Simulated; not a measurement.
# Cu2Re4Te8, r2SCAN: a self-consistent calculation at fixed positions

Program: an electronic-structure code (development build), plane waves with its own PAW datasets. The cell is a known structure type with other elements put in, at an estimated volume. It was generated, and needn't be a real material.

## Input

Lengths are in Å, energies in eV and positions fractional. Keys for the starting density, mixing and convergence are left out.

```yaml
crystal:
  lattice:
    - [0.0, 5.644662, 5.644662]
    - [5.644662, 0.0, 5.644662]
    - [5.644662, 5.644662, 0.0]
  atoms:
    - { symbol: Cu, position: [0.125, 0.125, 0.125] }
    - { symbol: Cu, position: [0.875, 0.875, 0.875] }
    - { symbol: Re, position: [0.5, 0.5, 0.5] }
    - { symbol: Re, position: [0.0, 0.5, 0.5] }
    - { symbol: Re, position: [0.5, 0.5, 0.0] }
    - { symbol: Re, position: [0.5, 0.0, 0.5] }
    - { symbol: Te, position: [0.262, 0.262, 0.262] }
    - { symbol: Te, position: [0.286, 0.738, 0.738] }
    - { symbol: Te, position: [0.262, 0.262, 0.714] }
    - { symbol: Te, position: [0.738, 0.286, 0.738] }
    - { symbol: Te, position: [0.714, 0.262, 0.262] }
    - { symbol: Te, position: [0.738, 0.738, 0.738] }
    - { symbol: Te, position: [0.262, 0.714, 0.262] }
    - { symbol: Te, position: [0.738, 0.738, 0.286] }
kpoints:
  mp_grid: { grid: [3, 3, 3], shift: [0.0, 0.0, 0.0] }
magnetization:
  spin_polarized: false
scf:
  occupations: { method: fermi_dirac }
  lower_state_search: "off"
hamiltonian:
  pseudopotentials: { kind: paw }
  xc: r2scan
basis:
  ecutwfc: 500
```

## Result

- Free energy: -112739.8509 eV per cell, -8052.8465 eV per atom (its zero depends on the PAW datasets)
- Energy extrapolated to zero smearing: -112739.5885 eV per cell
- Valence electrons: 226
- k-points at the start of the run: 4
- Spin: not polarised

Electrons near each atom are the smooth valence density's integral over a sphere (radii in Å: Cu 1.40, Re 1.40, Te 1.40). The spheres may overlap, only waves up to 11 Å⁻¹ are summed, and the values aren't ionic charges.

| Atom | Electrons |
|---|---|
| Cu 1 | 18.34 |
| Cu 2 | 18.34 |
| Re 3 | 13.68 |
| Re 4 | 13.68 |
| Re 5 | 13.68 |
| Re 6 | 13.68 |
| Te 7 | 14.24 |
| Te 8 | 14.24 |
| Te 9 | 14.24 |
| Te 10 | 14.24 |
| Te 11 | 14.24 |
| Te 12 | 14.24 |
| Te 13 | 14.24 |
| Te 14 | 14.24 |

Long-wave Fourier components of the smooth valence density, as its integral over the cell times exp(-iG·r), in electrons:

| h k l | d, Å | Re | Im |
|---|---|---|---|
| 0 1 0 | 6.518 | -13.5 | 0.00 |
| 1 0 0 | 6.518 | -13.5 | 0.00 |
| 0 0 1 | 6.518 | -13.5 | 0.00 |
| 1 1 1 | 6.518 | 13.5 | 0.00 |
| 1 -1 0 | 3.991 | 34.3 | 0.00 |
| 0 1 -1 | 3.991 | 34.3 | 0.00 |
| 1 0 -1 | 3.991 | 34.3 | 0.00 |
| 1 2 1 | 3.991 | -34.3 | 0.00 |
| 2 1 1 | 3.991 | -34.3 | 0.00 |
| 1 1 2 | 3.991 | -34.3 | 0.00 |
| 0 2 1 | 3.404 | -37.2 | 0.00 |
| 1 2 0 | 3.404 | -37.2 | 0.00 |
| 1 -1 1 | 3.404 | 37.2 | 0.00 |
| 1 -1 -1 | 3.404 | 37.2 | 0.00 |

This state isn't known to be the ground state.
